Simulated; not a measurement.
# KYS2, HSE06: a self-consistent calculation at fixed positions

Program: an electronic-structure code (development build), plane waves with its own PAW datasets. The cell is a known structure type with other elements put in, at an estimated volume. It was generated, and needn't be a real material.

## Input

Lengths are in Å, energies in eV and positions fractional. Keys for the starting density, mixing and convergence are left out.

```yaml
crystal:
  lattice:
    - [2.029042, 3.514404, 0.0]
    - [-2.029042, 3.514404, 0.0]
    - [-2.029042, 1.171465, 7.468288]
  atoms:
    - { symbol: K, position: [0.5, 0.0, 0.5] }
    - { symbol: "Y", position: [0.0, 0.0, 0.0] }
    - { symbol: S, position: [0.2653, 0.4694, 0.7959] }
    - { symbol: S, position: [0.7347, 0.5306, 0.2041] }
kpoints:
  mp_grid: { grid: [3, 3, 1], shift: [0, 0, 0] }
magnetization:
  spin_polarized: false
scf:
  occupations: { method: fermi_dirac }
hamiltonian:
  pseudopotentials: { kind: paw }
  xc: hse06
basis:
  ecutwfc: 420
```

## Result

The hybrid ran on the mesh above. Its free energy and density were then corrected to a 5×5×3 mesh, by adding the change that a PBE run showed between the two meshes.

- Free energy: -7203.1407 eV per cell, -1800.7852 eV per atom (its zero depends on the PAW datasets)
- Valence electrons: 32
- k-points at the start of the run: 4
- Spin: not polarised

Electrons near each atom are the smooth valence density's integral over a sphere (radii in Å: K 1.40, Y 1.40, S 1.32). The spheres may overlap, only waves up to 11 Å⁻¹ are summed, and the values aren't ionic charges.

| Atom | Electrons |
|---|---|
| K 1 | 7.85 |
| Y 2 | 8.72 |
| S 3 | 5.40 |
| S 4 | 5.40 |

Long-wave Fourier components of the smooth valence density, as its integral over the cell times exp(-iG·r), in electrons:

| h k l | d, Å | Re | Im |
|---|---|---|---|
| 0 0 1 | 7.468 | 4.53 | 0.00 |
| 0 0 2 | 3.734 | 6.18 | 0.00 |
| 0 1 1 | 3.472 | -0.37 | 0.00 |
| 1 0 0 | 3.472 | -0.37 | 0.00 |
| 1 1 0 | 3.472 | -0.37 | 0.00 |
| 1 1 1 | 3.353 | 5.05 | 0.00 |
| 0 1 0 | 3.353 | 5.04 | 0.00 |
| 1 0 -1 | 3.353 | 5.05 | 0.00 |
| 0 1 2 | 2.977 | 15.1 | 0.00 |
| 1 0 1 | 2.977 | 15.1 | 0.00 |
| 1 1 -1 | 2.977 | 15.1 | 0.00 |
| 0 1 -1 | 2.765 | -2.09 | 0.00 |
| 1 1 2 | 2.765 | -2.09 | 0.00 |
| 1 0 -2 | 2.765 | -2.09 | 0.00 |

This state isn't known to be the ground state.
